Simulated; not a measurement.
# Mo2, a composed functional: a self-consistent calculation at fixed positions

Program: an electronic-structure code (development build), plane waves with its own PAW datasets. The system is an isolated atom, molecule or cluster in a periodic box.

## Input

Lengths are in Å, energies in eV and positions fractional. Keys for the starting density, mixing and convergence are left out.

```yaml
crystal:
  lattice:
    - [13.413598, 0.0, 0.0]
    - [0.0, 11.909322, 0.0]
    - [0.0, 0.0, 12.293407]
  atoms:
    - { symbol: Mo, position: [0.012809, 0.302007, 0.453077] }
    - { symbol: Mo, position: [0.879491, 0.458623, 0.301963] }
kpoints:
  mp_grid: { grid: [1, 1, 1], shift: [0.0, 0.0, 0.0] }
magnetization:
  spin_polarized: false
scf:
  occupations: { method: cold, width: 0.2012 }
  lower_state_search: "off"
hamiltonian:
  pseudopotentials: { kind: paw }
  xc: { exchange: b88, correlation: pbe }
basis:
  ecutwfc: 420
```

## Result

- Free energy: -9925.9992 eV per cell, -4962.9996 eV per atom (its zero depends on the PAW datasets)
- Energy extrapolated to zero smearing: -9925.9972 eV per cell
- Valence electrons: 28
- k-points at the start of the run: 1
- Spin: not polarised

Electrons near each atom are the smooth valence density's integral over a sphere (radii in Å: Mo 1.40). The spheres may overlap, only waves up to 11 Å⁻¹ are summed, and the values aren't ionic charges.

| Atom | Electrons |
|---|---|
| Mo 1 | 12.11 |
| Mo 2 | 12.11 |

Long-wave Fourier components of the smooth valence density, as its integral over the cell times exp(-iG·r), in electrons:

| h k l | d, Å | Re | Im |
|---|---|---|---|
| 1 0 0 | 13.414 | 23.3 | 8.20 |
| 0 0 1 | 12.293 | -17.2 | -16.6 |
| 0 1 0 | 11.909 | -17.3 | -16.1 |
| 1 0 1 | 9.063 | -7.35 | -14.7 |
| 1 0 -1 | 9.063 | -23.4 | 10.8 |
| 1 1 0 | 8.906 | -11.9 | -22.8 |
| 1 -1 0 | 8.906 | -14.7 | 6.47 |
| 0 1 1 | 8.554 | 1.26 | 25.5 |
| 0 1 -1 | 8.554 | 14.9 | -0.26 |
| 1 1 1 | 7.212 | -6.50 | 21.8 |
| 1 1 -1 | 7.212 | 20.1 | 6.68 |
| 1 -1 1 | 7.212 | 4.78 | 1.78 |
| 1 -1 -1 | 7.212 | 8.49 | -20.8 |
| 2 0 0 | 6.707 | 12.8 | 10.3 |

This state isn't known to be the ground state.
